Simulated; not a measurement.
# Co4Y5, PBE: a self-consistent calculation at fixed positions

Program: an electronic-structure code (development build), plane waves with its own PAW datasets. The cell is a crystal's, with a point defect. It was generated, and needn't be a real material.

## Input

Lengths are in Å, energies in eV and positions fractional. Keys for the starting density, mixing and convergence are left out.

```yaml
crystal:
  lattice:
    - [7.652881, -0.048475, -0.144999]
    - [-0.048475, 7.945375, 0.153308]
    - [-0.070295, 0.074324, 3.795627]
  atoms:
    - { symbol: Co, position: [0.678746, 0.13347, 0.934919] }
    - { symbol: Co, position: [0.85589, 0.600945, 0.963049] }
    - { symbol: Co, position: [0.413168, 0.84188, 0.962094] }
    - { symbol: Co, position: [0.145245, 0.388089, 0.101559] }
    - { symbol: "Y", position: [0.463406, 0.466816, 0.998223] }
    - { symbol: "Y", position: [0.167604, 0.62947, 0.485326] }
    - { symbol: "Y", position: [0.33016, 0.145679, 0.579714] }
    - { symbol: "Y", position: [0.821428, 0.313998, 0.474644] }
    - { symbol: "Y", position: [0.659725, 0.844698, 0.480594] }
kpoints:
  mp_grid: { grid: [3, 3, 5], shift: [0.5, 0.5, 0.0] }
magnetization:
  spin_polarized: false
scf:
  occupations: { method: fermi_dirac, width: 0.1205 }
  lower_state_search: "off"
hamiltonian:
  pseudopotentials: { kind: paw }
  xc: pbe
basis:
  ecutwfc: 420
```

## Result

- Free energy: -39745.7323 eV per cell, -4416.1925 eV per atom (its zero depends on the PAW datasets)
- Energy extrapolated to zero smearing: -39745.4766 eV per cell
- Valence electrons: 123
- k-points at the start of the run: 23
- Spin: not polarised

Electrons near each atom are the smooth valence density's integral over a sphere (radii in Å: Co 1.39, Y 1.40). The spheres may overlap, only waves up to 11 Å⁻¹ are summed, and the values aren't ionic charges.

| Atom | Electrons |
|---|---|
| Co 1 | 16.53 |
| Co 2 | 16.29 |
| Co 3 | 16.48 |
| Co 4 | 16.66 |
| Y 5 | 9.03 |
| Y 6 | 8.97 |
| Y 7 | 8.82 |
| Y 8 | 8.96 |
| Y 9 | 8.92 |

Long-wave Fourier components of the smooth valence density, as its integral over the cell times exp(-iG·r), in electrons:

| h k l | d, Å | Re | Im |
|---|---|---|---|
| 0 1 0 | 7.941 | -14.4 | -2.88 |
| 1 0 0 | 7.649 | -11.2 | 3.94 |
| 1 -1 0 | 5.540 | -30.1 | 13.7 |
| 1 1 0 | 5.478 | -25.7 | 2.27 |
| 0 2 0 | 3.970 | -3.84 | 0.04 |
| 2 0 0 | 3.824 | -17.1 | 3.58 |
| 0 0 1 | 3.792 | 32.7 | 4.55 |
| 1 -2 0 | 3.540 | -16.8 | 5.86 |
| 1 2 0 | 3.507 | 24.6 | -10.8 |
| 0 1 1 | 3.474 | -12.7 | 12.7 |
| 2 -1 0 | 3.461 | 14.8 | -14.5 |
| 1 0 -1 | 3.448 | 1.07 | 14.0 |
| 2 1 0 | 3.430 | -18.6 | 10.5 |
| 0 1 -1 | 3.371 | -5.89 | -9.31 |

This state isn't known to be the ground state.
